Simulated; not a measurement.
# Si2Rh2Er, PBE: a self-consistent calculation at fixed positions

Program: an electronic-structure code (development build), plane waves with its own PAW datasets. The cell is a known structure type with other elements put in, then strained and with its atoms displaced. It was generated, and needn't be a real material.

## Input

Lengths are in Å, energies in eV and positions fractional. Keys for the starting density, mixing and convergence are left out.

```yaml
crystal:
  lattice:
    - [0.044114, 4.011927, -0.045364]
    - [4.116187, 0.044114, 0.069637]
    - [1.995284, 2.083306, -5.111546]
  atoms:
    - { symbol: Si, position: [0.379923, 0.352221, 0.252828] }
    - { symbol: Si, position: [0.649561, 0.598088, 0.784698] }
    - { symbol: Rh, position: [0.755471, 0.247362, 0.51197] }
    - { symbol: Rh, position: [0.259934, 0.743909, 0.510853] }
    - { symbol: Er, position: [0.036539, 0.020403, 0.973243] }
kpoints:
  mp_grid: { grid: [5, 5, 4], shift: [0.5, 0.5, 0.0] }
magnetization:
  spin_polarized: false
scf:
  occupations: { method: fermi_dirac }
  lower_state_search: "off"
hamiltonian:
  pseudopotentials: { kind: paw }
  xc: pbe
basis:
  ecutwfc: 420
```

## Result

- Free energy: -26168.4185 eV per cell, -5233.6837 eV per atom (its zero depends on the PAW datasets)
- Energy extrapolated to zero smearing: -26168.1235 eV per cell
- Valence electrons: 64
- k-points at the start of the run: 51
- Spin: not polarised

Electrons near each atom are the smooth valence density's integral over a sphere (radii in Å: Si 1.40, Rh 1.40, Er 1.40). The spheres may overlap, only waves up to 11 Å⁻¹ are summed, and the values aren't ionic charges.

| Atom | Electrons |
|---|---|
| Si 1 | 3.78 |
| Si 2 | 3.78 |
| Rh 3 | 16.47 |
| Rh 4 | 16.47 |
| Er 5 | 20.00 |

Long-wave Fourier components of the smooth valence density, as the integral over the cell of the density times exp(-iG·r), in electrons:

| h k l | d, Å | Re | Im |
|---|---|---|---|
| 0 0 1 | 5.120 | -9.84 | 5.12 |
| 0 1 0 | 3.863 | 13.7 | -2.57 |
| 0 1 1 | 3.773 | 14.1 | 0.52 |
| 1 0 1 | 3.763 | 13.9 | -0.44 |
| 1 0 0 | 3.706 | 13.3 | -3.49 |
| 1 1 1 | 2.904 | -4.86 | -0.85 |
| 1 -1 0 | 2.840 | -4.68 | -0.35 |
| 0 1 -1 | 2.672 | 13.8 | -3.66 |
| 1 0 2 | 2.629 | 13.7 | 1.22 |
| 0 1 2 | 2.584 | 13.2 | 2.68 |
| 1 0 -1 | 2.571 | 13.1 | -5.01 |
| 0 0 2 | 2.560 | 29.1 | 1.95 |
| 1 1 0 | 2.534 | 30.1 | -4.88 |
| 1 -1 1 | 2.526 | 30.9 | -1.87 |

This state isn't known to be the ground state. Spin polarisation was switched off, and a magnetic state may lie much lower.
